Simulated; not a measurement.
# Zr2Sb2Mn2, HSE06: a self-consistent calculation at fixed positions

Program: an electronic-structure code (development build), plane waves with its own PAW datasets. The cell is a known structure type with other elements put in, then strained and with its atoms displaced. It was generated, and needn't be a real material.

## Input

Lengths are in Å, energies in eV and positions fractional. Keys for the starting density, mixing and convergence are left out.

```yaml
crystal:
  lattice:
    - [4.238963, 0.006412, -0.001396]
    - [0.006412, 4.234403, 0.000218]
    - [-0.002449, 0.000382, 7.422516]
  atoms:
    - { symbol: Zr, position: [0.995626, 0.530883, 0.646421], spin: 0.0 }
    - { symbol: Zr, position: [0.448403, 0.985541, 0.356505], spin: 0.0 }
    - { symbol: Sb, position: [0.037642, 0.449549, 0.190862], spin: 0.0 }
    - { symbol: Sb, position: [0.449118, 0.015482, 0.793701], spin: 0.0 }
    - { symbol: Mn, position: [0.010019, 0.967331, 0.041956], spin: 4.5 }
    - { symbol: Mn, position: [0.495254, 0.536741, 0.958701], spin: 4.5 }
kpoints:
  mp_grid: { grid: [3, 3, 1], shift: [0, 0, 0] }
magnetization:
  spin_polarized: true
scf:
  occupations: { method: fermi_dirac }
hamiltonian:
  pseudopotentials: { kind: paw }
  xc: hse06
basis:
  ecutwfc: 420
```

## Result

The hybrid ran on the mesh above. Its free energy and density were then corrected to a 4×4×3 mesh, by adding the change that a PBE run showed between the two meshes.

- Free energy: -29145.4060 eV per cell, -4857.5677 eV per atom (its zero depends on the PAW datasets)
- Valence electrons: 84
- k-points at the start of the run: 5
- Spin: collinear
- Total spin moment of the cell: about 7.3 μB

Electrons near each atom are the smooth valence density's integral over a sphere (radii in Å: Zr 1.40, Sb 1.40, Mn 1.40). The spheres may overlap, only waves up to 11 Å⁻¹ are summed, and the values aren't ionic charges. The spin moments are the program's own, from other spheres that don't overlap.

| Atom | Electrons | Spin moment, μB |
|---|---|---|
| Zr 1 | 9.74 | -0.36 |
| Zr 2 | 9.76 | -0.24 |
| Sb 3 | 13.49 | -0.03 |
| Sb 4 | 13.43 | -0.03 |
| Mn 5 | 14.59 | 3.64 |
| Mn 6 | 14.51 | 3.71 |

Long-wave Fourier components of the smooth valence density, as its integral over the cell times exp(-iG·r), in electrons:

| h k l | d, Å | Re | Im |
|---|---|---|---|
| 0 0 1 | 7.423 | 22.8 | 0.47 |
| 1 0 0 | 4.239 | 0.67 | -9.74 |
| 0 1 0 | 4.234 | 0.71 | 3.05 |
| 0 0 2 | 3.711 | 0.05 | -1.63 |
| 1 0 -1 | 3.682 | 2.05 | 12.3 |
| 1 0 1 | 3.680 | -0.39 | -15.3 |
| 0 1 1 | 3.678 | -3.61 | 4.08 |
| 0 1 -1 | 3.678 | 1.81 | 0.24 |
| 1 1 0 | 3.000 | -8.14 | -4.70 |
| 1 -1 0 | 2.991 | -6.93 | -1.63 |
| 1 0 -2 | 2.793 | -1.19 | 32.8 |
| 1 0 2 | 2.791 | 2.12 | -26.2 |
| 0 1 2 | 2.791 | -1.99 | 16.0 |
| 0 1 -2 | 2.791 | -0.12 | -4.06 |

This state isn't known to be the ground state.
